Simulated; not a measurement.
# S4Na3KMn2, a composed functional: a self-consistent calculation at fixed positions

Program: an electronic-structure code (development build), plane waves with its own PAW datasets. The cell is a crystal's, with a point defect. It was generated, and needn't be a real material.

## Input

Lengths are in Å, energies in eV and positions fractional. Keys for the starting density, mixing and convergence are left out.

```yaml
crystal:
  lattice:
    - [0.072489, -0.169167, 5.557096]
    - [6.546607, -0.021816, 0.081978]
    - [3.216925, 6.047048, -2.914116]
  atoms:
    - { symbol: S, position: [0.902124, 0.294242, 0.798629] }
    - { symbol: S, position: [0.102961, 0.71718, 0.194787] }
    - { symbol: S, position: [0.609341, 0.083894, 0.207653] }
    - { symbol: S, position: [0.39997, 0.916417, 0.791038] }
    - { symbol: Na, position: [0.152328, 0.199464, 0.289784] }
    - { symbol: Na, position: [0.85526, 0.805559, 0.699957] }
    - { symbol: K, position: [0.349179, 0.491485, 0.699933] }
    - { symbol: Na, position: [0.648273, 0.508297, 0.297604] }
    - { symbol: Mn, position: [0.253336, 0.000341, 0.003748] }
    - { symbol: Mn, position: [0.759522, 0.995984, 0.010848] }
kpoints:
  mp_grid: { grid: [2, 2, 2], shift: [0, 0, 0] }
magnetization:
  spin_polarized: false
scf:
  occupations: { method: fermi_dirac }
hamiltonian:
  pseudopotentials: { kind: paw }
  xc: { exchange: pbesol, correlation: pbesol, exx: { coeff: 0.102 } }
total_charge: -1
basis:
  ecutwfc: 420
```

## Result

The hybrid ran on the mesh above. Its free energy and density were then corrected to a 4×3×3 mesh, by adding the change that a PBEsol run showed between the two meshes.

- Free energy: -17242.1074 eV per cell, -1724.2107 eV per atom (its zero depends on the PAW datasets)
- Valence electrons: 91
- k-points at the start of the run: 8
- Spin: not polarised

Electrons near each atom are the smooth valence density's integral over a sphere (radii in Å: S 1.32, Na 1.40, K 1.40, Mn 1.40). The spheres may overlap, only waves up to 11 Å⁻¹ are summed, and the values aren't ionic charges.

| Atom | Electrons |
|---|---|
| S 1 | 5.51 |
| S 2 | 5.59 |
| S 3 | 5.53 |
| S 4 | 5.46 |
| Na 5 | 8.26 |
| Na 6 | 8.25 |
| K 7 | 7.93 |
| Na 8 | 8.25 |
| Mn 9 | 15.17 |
| Mn 10 | 15.20 |

Long-wave Fourier components of the smooth valence density, as its integral over the cell times exp(-iG·r), in electrons:

| h k l | d, Å | Re | Im |
|---|---|---|---|
| 0 0 1 | 5.965 | 23.7 | -1.89 |
| 0 1 0 | 5.752 | 22.9 | 0.29 |
| 0 1 1 | 5.725 | 22.0 | -0.68 |
| 1 0 -1 | 5.150 | 0.78 | -1.17 |
| 1 0 0 | 4.920 | 1.19 | 0.42 |
| 1 1 0 | 4.286 | -0.61 | -0.55 |
| 1 -1 -1 | 4.180 | -0.54 | 1.32 |
| 1 1 -1 | 3.566 | 9.16 | 0.62 |
| 1 -1 -2 | 3.492 | -9.58 | 0.77 |
| 0 1 -1 | 3.407 | 34.7 | -0.21 |
| 1 1 1 | 3.401 | -8.76 | -0.89 |
| 0 1 2 | 3.390 | 33.7 | -2.38 |
| 1 -1 0 | 3.358 | 10.8 | -1.07 |
| 1 0 -2 | 3.328 | -1.01 | 0.58 |

This state isn't known to be the ground state.
